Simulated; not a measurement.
# Fe2SiBTm, r2SCAN: a self-consistent calculation at fixed positions

Program: an electronic-structure code (development build), plane waves with its own PAW datasets. The cell is a crystal's, with a point defect. It was generated, and needn't be a real material.

## Input

Lengths are in Å, energies in eV and positions fractional. Keys for the starting density, mixing and convergence are left out.

```yaml
crystal:
  lattice:
    - [-0.016474, 3.589825, -0.045929]
    - [3.639955, -0.016474, -0.003458]
    - [1.816346, 1.847849, -4.895815]
  atoms:
    - { symbol: Fe, position: [0.743906, 0.276656, 0.54595] }
    - { symbol: Fe, position: [0.254893, 0.783579, 0.493071] }
    - { symbol: Si, position: [0.371953, 0.368054, 0.252049] }
    - { symbol: B, position: [0.61056, 0.62819, 0.739267] }
    - { symbol: Tm, position: [0.029629, 0.00546, 0.968178] }
kpoints:
  mp_grid: { grid: [5, 5, 4], shift: [0.0, 0.0, 0.5] }
magnetization:
  spin_polarized: false
scf:
  occupations: { method: fermi_dirac }
  lower_state_search: standard
hamiltonian:
  pseudopotentials: { kind: paw }
  xc: r2scan
basis:
  ecutwfc: 500
```

## Result

- Free energy: -22689.8219 eV per cell, -4537.9644 eV per atom (its zero depends on the PAW datasets)
- Energy extrapolated to zero smearing: -22689.6159 eV per cell
- Valence electrons: 62
- k-points at the start of the run: 50
- Spin: not polarised

Electrons near each atom are the smooth valence density's integral over a sphere (radii in Å: Fe 1.40, Si 1.40, B 1.15, Tm 1.40). The spheres may overlap, only waves up to 11 Å⁻¹ are summed, and the values aren't ionic charges.

| Atom | Electrons |
|---|---|
| Fe 1 | 16.49 |
| Fe 2 | 16.48 |
| Si 3 | 4.15 |
| B 4 | 3.01 |
| Tm 5 | 21.06 |

Long-wave Fourier components of the smooth valence density, as its integral over the cell times exp(-iG·r), in electrons:

| h k l | d, Å | Re | Im |
|---|---|---|---|
| 0 0 1 | 4.870 | -8.55 | 6.97 |
| 0 1 1 | 3.412 | 17.9 | 1.51 |
| 0 1 0 | 3.407 | 15.3 | -0.60 |
| 1 0 1 | 3.396 | 11.6 | 0.34 |
| 1 0 0 | 3.340 | 13.3 | -3.15 |
| 1 -1 0 | 2.567 | -4.59 | -6.07 |
| 1 1 1 | 2.544 | -3.74 | 6.18 |
| 1 0 2 | 2.439 | 20.3 | 1.32 |
| 0 0 2 | 2.435 | 29.4 | 0.72 |
| 0 1 2 | 2.425 | 8.35 | 7.22 |
| 0 1 -1 | 2.420 | 10.7 | -2.55 |
| 1 0 -1 | 2.378 | 17.3 | -4.18 |
| 1 -1 1 | 2.287 | 31.5 | 2.43 |
| 1 1 2 | 2.273 | 29.1 | -4.83 |

This state isn't known to be the ground state.
